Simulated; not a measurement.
# Pt4Ge2Pb4, a composed functional: a self-consistent calculation at fixed positions

Program: an electronic-structure code (development build), plane waves with its own PAW datasets. The cell is a known structure type with other elements put in, at an estimated volume. It was generated, and needn't be a real material.

## Input

Lengths are in Å, energies in eV and positions fractional. Keys for the starting density, mixing and convergence are left out.

```yaml
crystal:
  lattice:
    - [4.986527, 2.921163, 0.0]
    - [4.986527, -2.921163, 0.0]
    - [1.722032, 0.0, -8.012088]
  atoms:
    - { symbol: Pt, position: [0.25906, 0.99462, 0.9992] }
    - { symbol: Pt, position: [0.00538, 0.74094, 0.5008] }
    - { symbol: Pt, position: [0.74094, 0.00538, 0.0008] }
    - { symbol: Pt, position: [0.99462, 0.25906, 0.4992] }
    - { symbol: Ge, position: [0.1215, 0.8785, 0.75] }
    - { symbol: Ge, position: [0.8785, 0.1215, 0.25] }
    - { symbol: Pb, position: [0.4777, 0.2181, 0.6537] }
    - { symbol: Pb, position: [0.7819, 0.5223, 0.8463] }
    - { symbol: Pb, position: [0.5223, 0.7819, 0.3463] }
    - { symbol: Pb, position: [0.2181, 0.4777, 0.1537] }
kpoints:
  mp_grid: { grid: [2, 2, 1], shift: [0, 0, 0] }
magnetization:
  spin_polarized: false
scf:
  occupations: { method: fermi_dirac }
hamiltonian:
  pseudopotentials: { kind: paw }
  xc: { exchange: pbesol, correlation: pbesol, exx: { coeff: 0.06 } }
basis:
  ecutwfc: 420
```

## Result

The hybrid ran on the mesh above. Its free energy and density were then corrected to a 4×4×3 mesh, by adding the change that a PBEsol run showed between the two meshes.

- Free energy: -105146.9108 eV per cell, -10514.6911 eV per atom (its zero depends on the PAW datasets)
- Valence electrons: 156
- k-points at the start of the run: 3
- Spin: not polarised

Electrons near each atom are the smooth valence density's integral over a sphere (radii in Å: Pt 1.40, Ge 1.40, Pb 1.40). The spheres may overlap, only waves up to 11 Å⁻¹ are summed, and the values aren't ionic charges.

| Atom | Electrons |
|---|---|
| Pt 1 | 16.91 |
| Pt 2 | 16.91 |
| Pt 3 | 16.91 |
| Pt 4 | 16.91 |
| Ge 5 | 12.84 |
| Ge 6 | 12.84 |
| Pb 7 | 11.89 |
| Pb 8 | 11.89 |
| Pb 9 | 11.89 |
| Pb 10 | 11.89 |

Long-wave Fourier components of the smooth valence density, as its integral over the cell times exp(-iG·r), in electrons:

| h k l | d, Å | Re | Im |
|---|---|---|---|
| 0 1 0 | 5.011 | 28.2 | 0.00 |
| 1 0 0 | 5.011 | 28.2 | 0.00 |
| 1 1 0 | 4.875 | 8.04 | 0.00 |
| 0 1 1 | 4.471 | 14.3 | 0.00 |
| 1 0 1 | 4.471 | -14.3 | 0.00 |
| 0 1 -1 | 4.056 | 17.8 | 0.00 |
| 1 0 -1 | 4.056 | -17.8 | 0.00 |
| 0 0 2 | 4.006 | 18.3 | 0.00 |
| 1 1 2 | 3.474 | 12.8 | 0.00 |
| 0 1 2 | 3.308 | -4.72 | 0.00 |
| 1 0 2 | 3.308 | -4.72 | 0.00 |
| 0 1 -2 | 2.976 | 25.9 | 0.00 |
| 1 0 -2 | 2.976 | 25.9 | 0.00 |
| 1 -1 0 | 2.921 | -4.67 | 0.00 |

This state isn't known to be the ground state.
